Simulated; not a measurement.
# K6Cr2N6, PBE: a self-consistent calculation at fixed positions

Program: an electronic-structure code (development build), plane waves with its own PAW datasets. The cell is a known structure type with other elements put in, then strained and with its atoms displaced. It was generated, and needn't be a real material.

## Input

Lengths are in Å, energies in eV and positions fractional. Keys for the starting density, mixing and convergence are left out.

```yaml
crystal:
  lattice:
    - [4.711902, 5.701207, 0.002924]
    - [4.790307, -5.766034, -0.041373]
    - [0.022754, -0.021674, -5.631951]
  atoms:
    - { symbol: K, position: [0.11556, 0.898369, 0.754597] }
    - { symbol: K, position: [0.889618, 0.109094, 0.247876] }
    - { symbol: K, position: [0.172116, 0.40261, 0.755513] }
    - { symbol: K, position: [0.821765, 0.592011, 0.254753] }
    - { symbol: K, position: [0.397249, 0.167905, 0.262] }
    - { symbol: K, position: [0.606903, 0.827775, 0.761857] }
    - { symbol: Cr, position: [0.699479, 0.311314, 0.734219] }
    - { symbol: Cr, position: [0.295266, 0.69208, 0.23457] }
    - { symbol: "N", position: [0.869246, 0.115547, 0.751133] }
    - { symbol: "N", position: [0.111477, 0.876032, 0.240794] }
    - { symbol: "N", position: [0.824707, 0.564235, 0.743967] }
    - { symbol: "N", position: [0.179677, 0.433018, 0.25292] }
    - { symbol: "N", position: [0.562448, 0.807657, 0.245428] }
    - { symbol: "N", position: [0.437654, 0.167941, 0.755202] }
kpoints:
  mp_grid: { grid: [3, 3, 3], shift: [0.5, 0.0, 0.0] }
magnetization:
  spin_polarized: false
scf:
  occupations: { method: fermi_dirac }
  lower_state_search: "off"
hamiltonian:
  pseudopotentials: { kind: paw }
  xc: pbe
basis:
  ecutwfc: 420
```

## Result

- Free energy: -18278.6338 eV per cell, -1305.6167 eV per atom (its zero depends on the PAW datasets)
- Energy extrapolated to zero smearing: -18278.3620 eV per cell
- Valence electrons: 112
- k-points at the start of the run: 14
- Spin: not polarised

Electrons near each atom are the smooth valence density's integral over a sphere (radii in Å: K 1.40, Cr 1.40, N 1.02). The spheres may overlap, only waves up to 11 Å⁻¹ are summed, and the values aren't ionic charges.

| Atom | Electrons |
|---|---|
| K 1 | 7.89 |
| K 2 | 7.89 |
| K 3 | 7.88 |
| K 4 | 7.89 |
| K 5 | 7.88 |
| K 6 | 7.89 |
| Cr 7 | 13.36 |
| Cr 8 | 13.36 |
| N 9 | 4.49 |
| N 10 | 4.49 |
| N 11 | 4.53 |
| N 12 | 4.52 |
| N 13 | 4.50 |
| N 14 | 4.49 |

Long-wave Fourier components of the smooth valence density, as its integral over the cell times exp(-iG·r), in electrons:

| h k l | d, Å | Re | Im |
|---|---|---|---|
| 0 1 0 | 7.365 | -0.08 | 0.13 |
| 1 0 0 | 7.268 | 1.37 | 0.36 |
| 1 -1 0 | 5.733 | -12.3 | -0.51 |
| 0 0 1 | 5.632 | 0.64 | -0.01 |
| 1 1 0 | 4.751 | 7.51 | -0.54 |
| 0 1 1 | 4.498 | 19.8 | 3.53 |
| 1 0 1 | 4.454 | -19.6 | -2.58 |
| 0 1 -1 | 4.450 | -18.3 | 2.15 |
| 1 0 -1 | 4.449 | 19.8 | -1.73 |
| 1 -1 -1 | 4.033 | -9.26 | 2.75 |
| 1 -1 1 | 4.002 | 9.41 | 2.01 |
| 0 2 0 | 3.683 | -13.2 | -0.48 |
| 1 1 1 | 3.646 | 1.25 | -0.63 |
| 2 0 0 | 3.634 | -17.9 | -0.77 |

This state isn't known to be the ground state.
